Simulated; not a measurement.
# KCl, revPBE: a self-consistent calculation at fixed positions

Program: an electronic-structure code (development build), plane waves with its own PAW datasets. The cell matches entry 9008651 of the Crystallography Open Database, at 1.015 times its volume per atom.

## Input

Lengths are in Å, energies in eV and positions fractional. Keys for the starting density, mixing and convergence are left out.

```yaml
crystal:
  lattice:
    - [0.0, 3.16234041, 3.16234041]
    - [3.16234041, 0.0, 3.16234041]
    - [3.16234041, 3.16234041, 0.0]
  atoms:
    - { symbol: K, position: [0.0, 0.0, 0.0] }
    - { symbol: Cl, position: [0.5, 0.5, 0.5] }
kpoints:
  mp_grid: { grid: [5, 5, 5], shift: [0.0, 0.0, 0.0] }
magnetization:
  spin_polarized: false
scf:
  occupations: { method: methfessel_paxton, width: 0.0129 }
  lower_state_search: "off"
hamiltonian:
  pseudopotentials: { kind: paw }
  xc: revpbe
basis:
  ecutwfc: 420
```

## Result

- Free energy: -2626.9934 eV per cell, -1313.4967 eV per atom (its zero depends on the PAW datasets)
- Energy extrapolated to zero smearing: -2626.9934 eV per cell
- Valence electrons: 16
- k-points at the start of the run: 10
- Spin: not polarised

Electrons near each atom are the smooth valence density's integral over a sphere (radii in Å: K 1.40, Cl 1.28). The spheres may overlap, only waves up to 11 Å⁻¹ are summed, and the values aren't ionic charges.

| Atom | Electrons |
|---|---|
| K 1 | 7.83 |
| Cl 2 | 6.25 |

Long-wave Fourier components of the smooth valence density, as its integral over the cell times exp(-iG·r), in electrons:

| h k l | d, Å | Re | Im |
|---|---|---|---|
| 0 0 1 | 3.652 | 1.36 | 0.00 |
| 0 1 0 | 3.652 | 1.36 | 0.00 |
| 1 0 0 | 3.652 | 1.36 | 0.00 |
| 1 1 1 | 3.652 | 1.36 | 0.00 |
| 0 1 1 | 3.162 | 9.17 | 0.00 |
| 1 0 1 | 3.162 | 9.17 | 0.00 |
| 1 1 0 | 3.162 | 9.17 | 0.00 |
| 0 1 -1 | 2.236 | 5.51 | 0.00 |
| 1 0 -1 | 2.236 | 5.51 | 0.00 |
| 1 1 2 | 2.236 | 5.51 | 0.00 |
| 1 2 1 | 2.236 | 5.51 | 0.00 |
| 1 -1 0 | 2.236 | 5.51 | 0.00 |
| 2 1 1 | 2.236 | 5.51 | 0.00 |
| 0 1 2 | 1.907 | 1.57 | 0.00 |

This state isn't known to be the ground state.
